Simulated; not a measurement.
# Ru4As4S4, a composed functional: a self-consistent calculation at fixed positions

Program: an electronic-structure code (development build), plane waves with its own PAW datasets. The cell is a known structure type with other elements put in, at an estimated volume. It was generated, and needn't be a real material.

## Input

Lengths are in Å, energies in eV and positions fractional. Keys for the starting density, mixing and convergence are left out.

```yaml
crystal:
  lattice:
    - [5.792477, 0.0, 0.0]
    - [0.0, 5.792477, 0.0]
    - [0.0, 0.0, 5.792477]
  atoms:
    - { symbol: Ru, position: [0.9933, 0.2612, 0.0022] }
    - { symbol: Ru, position: [0.0067, 0.7388, 0.5022] }
    - { symbol: Ru, position: [0.5067, 0.2612, 0.5022] }
    - { symbol: Ru, position: [0.4933, 0.7388, 0.0022] }
    - { symbol: As, position: [0.3776, 0.6276, 0.3776] }
    - { symbol: As, position: [0.6224, 0.3724, 0.8776] }
    - { symbol: As, position: [0.1224, 0.6276, 0.8776] }
    - { symbol: As, position: [0.8776, 0.3724, 0.3776] }
    - { symbol: S, position: [0.6224, 0.8724, 0.6224] }
    - { symbol: S, position: [0.3776, 0.1276, 0.1224] }
    - { symbol: S, position: [0.8776, 0.8724, 0.1224] }
    - { symbol: S, position: [0.1224, 0.1276, 0.6224] }
kpoints:
  mp_grid: { grid: [3, 3, 3], shift: [0.5, 0.5, 0.5] }
magnetization:
  spin_polarized: false
scf:
  occupations: { method: methfessel_paxton, width: 0.0482 }
  lower_state_search: "off"
hamiltonian:
  pseudopotentials: { kind: paw }
  xc: { exchange: pbe, correlation: pbe }
basis:
  ecutwfc: 420
```

## Result

- Free energy: -46549.7080 eV per cell, -3879.1423 eV per atom (its zero depends on the PAW datasets)
- Energy extrapolated to zero smearing: -46549.7077 eV per cell
- Valence electrons: 148
- k-points at the start of the run: 8
- Spin: not polarised

Electrons near each atom are the smooth valence density's integral over a sphere (radii in Å: Ru 1.40, As 1.40, S 1.32). The spheres may overlap, only waves up to 11 Å⁻¹ are summed, and the values aren't ionic charges.

| Atom | Electrons |
|---|---|
| Ru 1 | 15.51 |
| Ru 2 | 15.51 |
| Ru 3 | 15.51 |
| Ru 4 | 15.51 |
| As 5 | 14.45 |
| As 6 | 14.45 |
| As 7 | 14.45 |
| As 8 | 14.45 |
| S 9 | 5.41 |
| S 10 | 5.41 |
| S 11 | 5.41 |
| S 12 | 5.41 |

Long-wave Fourier components of the smooth valence density, as the integral over the cell of the density times exp(-iG·r), in electrons:

| h k l | d, Å | Re | Im |
|---|---|---|---|
| 0 1 0 | 5.793 | -27.4 | 0.00 |
| 1 1 0 | 4.096 | 18.1 | 0.00 |
| 1 -1 0 | 4.096 | -18.1 | 0.00 |
| 1 1 1 | 3.344 | -11.6 | -21.8 |
| 1 1 -1 | 3.344 | 11.6 | -21.8 |
| 1 -1 1 | 3.344 | 11.6 | 21.8 |
| 1 -1 -1 | 3.344 | -11.6 | 21.8 |
| 0 0 2 | 2.896 | 39.1 | 28.4 |
| 0 2 0 | 2.896 | -38.7 | 0.00 |
| 2 0 0 | 2.896 | 38.9 | 0.00 |
| 0 1 2 | 2.591 | -3.13 | -30.3 |
| 0 1 -2 | 2.591 | -3.13 | 30.3 |
| 1 2 0 | 2.591 | -30.6 | 0.00 |
| 1 -2 0 | 2.591 | 30.6 | 0.00 |

This state isn't known to be the ground state.
